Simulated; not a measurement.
# BrS2Be, PBE: a self-consistent calculation at fixed positions

Program: an electronic-structure code (development build), plane waves with its own PAW datasets. The cell is a known structure type with other elements put in, at an estimated volume. It was generated, and needn't be a real material.

## Input

Lengths are in Å, energies in eV and positions fractional. Keys for the starting density, mixing and convergence are left out.

```yaml
crystal:
  lattice:
    - [1.821221, 3.154441, 0.0]
    - [-1.821221, 3.154441, 0.0]
    - [0.0, -2.102961, 6.94781]
  atoms:
    - { symbol: Br, position: [0.5, 0.5, 0.5] }
    - { symbol: S, position: [0.2303, 0.2303, 0.6909] }
    - { symbol: S, position: [0.7697, 0.7697, 0.3091] }
    - { symbol: Be, position: [0.0, 0.0, 0.0] }
kpoints:
  mp_grid: { grid: [6, 6, 3], shift: [0.5, 0.5, 0.0] }
magnetization:
  spin_polarized: false
scf:
  occupations: { method: gaussian, width: 0.0874 }
  lower_state_search: "off"
hamiltonian:
  pseudopotentials: { kind: paw }
  xc: pbe
basis:
  ecutwfc: 420
```

## Result

- Free energy: -4674.2636 eV per cell, -1168.5659 eV per atom (its zero depends on the PAW datasets)
- Energy extrapolated to zero smearing: -4674.2582 eV per cell
- Valence electrons: 21
- k-points at the start of the run: 33
- Spin: not polarised

Electrons near each atom are the smooth valence density's integral over a sphere (radii in Å: Br 1.40, S 1.32, Be 1.31). The spheres may overlap, only waves up to 11 Å⁻¹ are summed, and the values aren't ionic charges.

| Atom | Electrons |
|---|---|
| Br 1 | 6.24 |
| S 2 | 5.21 |
| S 3 | 5.21 |
| Be 4 | 0.99 |

Long-wave Fourier components of the smooth valence density, as its integral over the cell times exp(-iG·r), in electrons:

| h k l | d, Å | Re | Im |
|---|---|---|---|
| 0 0 1 | 6.948 | -8.02 | 0.00 |
| 0 0 2 | 3.474 | -0.84 | 0.00 |
| 1 0 0 | 3.119 | -1.81 | 0.00 |
| 1 1 -1 | 3.119 | -1.80 | 0.00 |
| 0 1 0 | 3.119 | -1.81 | 0.00 |
| 0 1 -1 | 3.019 | -1.91 | 0.00 |
| 1 0 -1 | 3.019 | -1.91 | 0.00 |
| 1 1 0 | 3.019 | -1.91 | 0.00 |
| 1 0 1 | 2.699 | 6.10 | 0.00 |
| 0 1 1 | 2.699 | 6.10 | 0.00 |
| 1 1 -2 | 2.699 | 6.08 | 0.00 |
| 0 1 -2 | 2.515 | 0.33 | 0.00 |
| 1 0 -2 | 2.515 | 0.33 | 0.00 |
| 1 1 1 | 2.515 | 0.35 | 0.00 |

This state isn't known to be the ground state.
